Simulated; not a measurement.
# Sb2V6, r2SCAN: a self-consistent calculation at fixed positions

Program: an electronic-structure code (development build), plane waves with its own PAW datasets. The cell matches entry 1527515 of the Crystallography Open Database, at 1.052 times its volume per atom.

## Input

Lengths are in Å, energies in eV and positions fractional. Keys for the starting density, mixing and convergence are left out.

```yaml
crystal:
  lattice:
    - [4.982713, 0.0, 0.0]
    - [0.0, 4.982713, 0.0]
    - [0.0, 0.0, 4.982713]
  atoms:
    - { symbol: Sb, position: [0.0, 0.0, 0.0] }
    - { symbol: Sb, position: [0.5, 0.5, 0.5] }
    - { symbol: V, position: [0.25, 0.0, 0.5] }
    - { symbol: V, position: [0.5, 0.75, 0.0] }
    - { symbol: V, position: [0.75, 0.0, 0.5] }
    - { symbol: V, position: [0.5, 0.25, 0.0] }
    - { symbol: V, position: [0.0, 0.5, 0.75] }
    - { symbol: V, position: [0.0, 0.5, 0.25] }
kpoints:
  mp_grid: { grid: [4, 4, 4], shift: [0.0, 0.0, 0.0] }
magnetization:
  spin_polarized: false
scf:
  occupations: { method: fermi_dirac, width: 0.0264 }
  lower_state_search: "off"
hamiltonian:
  pseudopotentials: { kind: paw }
  xc: r2scan
basis:
  ecutwfc: 500
```

## Result

- Free energy: -30502.6972 eV per cell, -3812.8372 eV per atom (its zero depends on the PAW datasets)
- Energy extrapolated to zero smearing: -30502.6944 eV per cell
- Valence electrons: 108
- k-points at the start of the run: 10
- Spin: not polarised

Electrons near each atom are the smooth valence density's integral over a sphere (radii in Å: Sb 1.40, V 1.40). The spheres may overlap, only waves up to 11 Å⁻¹ are summed, and the values aren't ionic charges.

| Atom | Electrons |
|---|---|
| Sb 1 | 13.50 |
| Sb 2 | 13.50 |
| V 3 | 12.30 |
| V 4 | 12.30 |
| V 5 | 12.30 |
| V 6 | 12.30 |
| V 7 | 12.30 |
| V 8 | 12.30 |

Long-wave Fourier components of the smooth valence density, as its integral over the cell times exp(-iG·r), in electrons:

| h k l | d, Å | Re | Im |
|---|---|---|---|
| 0 1 1 | 3.523 | 1.38 | 0.00 |
| 0 1 -1 | 3.523 | 1.38 | 0.00 |
| 1 0 1 | 3.523 | 1.38 | 0.00 |
| 1 0 -1 | 3.523 | 1.38 | 0.00 |
| 1 1 0 | 3.523 | 1.38 | 0.00 |
| 1 -1 0 | 3.523 | 1.38 | 0.00 |
| 0 0 2 | 2.491 | 29.4 | 0.00 |
| 0 2 0 | 2.491 | 29.4 | 0.00 |
| 2 0 0 | 2.491 | 29.4 | 0.00 |
| 0 1 2 | 2.228 | 25.4 | 0.00 |
| 0 1 -2 | 2.228 | 25.4 | 0.00 |
| 0 2 1 | 2.228 | -25.4 | 0.00 |
| 0 2 -1 | 2.228 | -25.4 | 0.00 |
| 1 0 2 | 2.228 | -25.4 | 0.00 |

This state isn't known to be the ground state.
